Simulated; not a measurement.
# CoBr2, r2SCAN: a self-consistent calculation at fixed positions

Program: an electronic-structure code (development build), plane waves with its own PAW datasets. The cell is a known structure type with other elements put in, then strained and with its atoms displaced. It was generated, and needn't be a real material.

## Input

Lengths are in Å, energies in eV and positions fractional. Keys for the starting density, mixing and convergence are left out.

```yaml
crystal:
  lattice:
    - [1.880826, 3.260134, 0.000824]
    - [-1.906933, 3.275208, -0.010742]
    - [-1.87927, 1.087369, 6.217756]
  atoms:
    - { symbol: Co, position: [0.983551, 0.993266, 0.006134] }
    - { symbol: Br, position: [0.284382, 0.508551, 0.782993] }
    - { symbol: Br, position: [0.713883, 0.512762, 0.27415] }
kpoints:
  mp_grid: { grid: [6, 6, 3], shift: [0.0, 0.5, 0.5] }
magnetization:
  spin_polarized: false
scf:
  occupations: { method: fermi_dirac }
  lower_state_search: "off"
hamiltonian:
  pseudopotentials: { kind: paw }
  xc: r2scan
basis:
  ecutwfc: 500
```

## Result

- Free energy: -10717.4905 eV per cell, -3572.4968 eV per atom (its zero depends on the PAW datasets)
- Energy extrapolated to zero smearing: -10717.4012 eV per cell
- Valence electrons: 31
- k-points at the start of the run: 54
- Spin: not polarised

Electrons near each atom are the smooth valence density's integral over a sphere (radii in Å: Co 1.39, Br 1.40). The spheres may overlap, only waves up to 11 Å⁻¹ are summed, and the values aren't ionic charges.

| Atom | Electrons |
|---|---|
| Co 1 | 16.10 |
| Br 2 | 6.09 |
| Br 3 | 6.01 |

Long-wave Fourier components of the smooth valence density, as the integral over the cell of the density times exp(-iG·r), in electrons:

| h k l | d, Å | Re | Im |
|---|---|---|---|
| 0 0 1 | 6.225 | 15.9 | -0.70 |
| 0 1 1 | 3.235 | 12.9 | 0.08 |
| 1 1 0 | 3.220 | 14.1 | 1.79 |
| 1 0 0 | 3.219 | 11.4 | 1.33 |
| 0 0 2 | 3.112 | 7.07 | 1.17 |
| 0 1 0 | 3.108 | 6.69 | 0.96 |
| 1 1 1 | 3.081 | 7.01 | 2.77 |
| 1 0 -1 | 3.079 | 6.80 | 0.71 |
| 1 1 -1 | 2.681 | 15.9 | 2.67 |
| 1 0 1 | 2.681 | 16.0 | 0.05 |
| 0 1 2 | 2.680 | 15.8 | -2.19 |
| 0 1 -1 | 2.477 | 11.0 | 0.89 |
| 1 1 2 | 2.456 | 10.3 | 1.22 |
| 1 0 -2 | 2.454 | 11.5 | 2.19 |

This state isn't known to be the ground state. Spin polarisation was switched off, and a magnetic state may lie much lower.
